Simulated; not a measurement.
# Si2Pd2Sr, a composed functional: a self-consistent calculation at fixed positions

Program: an electronic-structure code (development build), plane waves with its own PAW datasets. The cell is a known structure type with other elements put in, then strained and with its atoms displaced. It was generated, and needn't be a real material.

## Input

Lengths are in Å, energies in eV and positions fractional. Keys for the starting density, mixing and convergence are left out.

```yaml
crystal:
  lattice:
    - [-0.040612, 4.117266, -0.069478]
    - [4.287844, -0.040612, 0.004546]
    - [2.118075, 2.123028, -5.352653]
  atoms:
    - { symbol: Si, position: [0.361545, 0.387763, 0.218748] }
    - { symbol: Si, position: [0.62379, 0.564902, 0.810604] }
    - { symbol: Pd, position: [0.720628, 0.255782, 0.487256] }
    - { symbol: Pd, position: [0.278762, 0.732402, 0.532802] }
    - { symbol: Sr, position: [0.030396, 0.021906, 0.959249] }
kpoints:
  mp_grid: { grid: [5, 5, 4], shift: [0.0, 0.5, 0.0] }
magnetization:
  spin_polarized: false
scf:
  occupations: { method: fermi_dirac }
  lower_state_search: "off"
hamiltonian:
  pseudopotentials: { kind: paw }
  xc: { exchange: r2scan, correlation: pbe }
basis:
  ecutwfc: 500
```

## Result

- Free energy: -18806.0117 eV per cell, -3761.2023 eV per atom (its zero depends on the PAW datasets)
- Energy extrapolated to zero smearing: -18805.9708 eV per cell
- Valence electrons: 54
- k-points at the start of the run: 51
- Spin: not polarised

Electrons near each atom are the smooth valence density's integral over a sphere (radii in Å: Si 1.40, Pd 1.40, Sr 1.40). The spheres may overlap, only waves up to 11 Å⁻¹ are summed, and the values aren't ionic charges.

| Atom | Electrons |
|---|---|
| Si 1 | 3.53 |
| Si 2 | 3.60 |
| Pd 3 | 17.35 |
| Pd 4 | 17.34 |
| Sr 5 | 8.14 |

Long-wave Fourier components of the smooth valence density, as its integral over the cell times exp(-iG·r), in electrons:

| h k l | d, Å | Re | Im |
|---|---|---|---|
| 0 0 1 | 5.318 | -21.9 | 3.70 |
| 0 1 0 | 3.979 | 0.70 | -1.41 |
| 0 1 1 | 3.974 | 1.19 | 0.59 |
| 1 0 1 | 3.881 | 11.4 | -0.01 |
| 1 0 0 | 3.796 | -1.63 | -1.24 |
| 1 -1 0 | 2.998 | -15.9 | 0.32 |
| 1 1 1 | 2.941 | -15.8 | 0.42 |
| 0 1 -1 | 2.734 | 8.76 | -1.01 |
| 1 0 2 | 2.731 | -5.66 | 2.49 |
| 0 1 2 | 2.730 | 8.96 | 1.06 |
| 0 0 2 | 2.659 | 22.3 | -0.38 |
| 1 0 -1 | 2.643 | 4.87 | -1.54 |
| 1 -1 1 | 2.640 | 23.6 | -1.25 |
| 1 1 2 | 2.598 | 23.1 | -0.94 |

This state isn't known to be the ground state.
